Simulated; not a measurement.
# BeGeCu2S4, r2SCAN50: a self-consistent calculation at fixed positions

Program: an electronic-structure code (development build), plane waves with its own PAW datasets. The cell is a known structure type with other elements put in, at an estimated volume. It was generated, and needn't be a real material.

## Input

Lengths are in Å, energies in eV and positions fractional. Keys for the starting density, mixing and convergence are left out.

```yaml
crystal:
  lattice:
    - [0.0, 5.342155, 0.0]
    - [5.342155, 0.0, 0.0]
    - [2.671077, 2.671077, -5.246759]
  atoms:
    - { symbol: Be, position: [0.0, 0.0, 0.0] }
    - { symbol: Ge, position: [0.5, 0.5, 0.0] }
    - { symbol: Cu, position: [0.25, 0.75, 0.5] }
    - { symbol: Cu, position: [0.75, 0.25, 0.5] }
    - { symbol: S, position: [0.377, 0.377, 0.736] }
    - { symbol: S, position: [0.623, 0.113, 0.264] }
    - { symbol: S, position: [0.887, 0.887, 0.736] }
    - { symbol: S, position: [0.113, 0.623, 0.264] }
kpoints:
  mp_grid: { grid: [2, 2, 2], shift: [0, 0, 0] }
magnetization:
  spin_polarized: false
scf:
  occupations: { method: gaussian, width: 0.2062 }
hamiltonian:
  pseudopotentials: { kind: paw }
  xc: r2scan50
basis:
  ecutwfc: 500
```

## Result

The hybrid ran on the mesh above. Its free energy and density were then corrected to a 4×4×4 mesh, by adding the change that an r2SCAN run showed between the two meshes.

- Free energy: -21274.5823 eV per cell, -2659.3228 eV per atom (its zero depends on the PAW datasets)
- Valence electrons: 78
- k-points at the start of the run: 4
- Spin: not polarised

Electrons near each atom are the smooth valence density's integral over a sphere (radii in Å: Be 1.31, Ge 1.40, Cu 1.40, S 1.32). The spheres may overlap, only waves up to 11 Å⁻¹ are summed, and the values aren't ionic charges.

| Atom | Electrons |
|---|---|
| Be 1 | 1.58 |
| Ge 2 | 12.88 |
| Cu 3 | 19.03 |
| Cu 4 | 19.03 |
| S 5 | 5.42 |
| S 6 | 5.42 |
| S 7 | 5.42 |
| S 8 | 5.42 |

Long-wave Fourier components of the smooth valence density, as its integral over the cell times exp(-iG·r), in electrons:

| h k l | d, Å | Re | Im |
|---|---|---|---|
| 0 0 1 | 5.247 | -23.0 | 0.00 |
| 0 1 0 | 4.761 | -10.1 | 0.00 |
| 0 1 1 | 4.761 | -10.1 | 0.00 |
| 1 0 0 | 4.761 | -10.1 | 0.00 |
| 1 0 1 | 4.761 | -10.1 | 0.00 |
| 1 1 1 | 3.777 | -20.8 | 0.00 |
| 1 -1 0 | 3.777 | -20.8 | 0.00 |
| 1 1 0 | 3.066 | 39.8 | 10.8 |
| 1 1 2 | 3.066 | 39.8 | -10.8 |
| 1 -1 1 | 3.066 | 39.8 | 10.8 |
| 1 -1 -1 | 3.066 | 39.8 | -10.8 |
| 0 1 2 | 2.926 | -9.16 | 0.00 |
| 0 1 -1 | 2.926 | -9.16 | 0.00 |
| 1 0 2 | 2.926 | -9.16 | 0.00 |

This state isn't known to be the ground state.
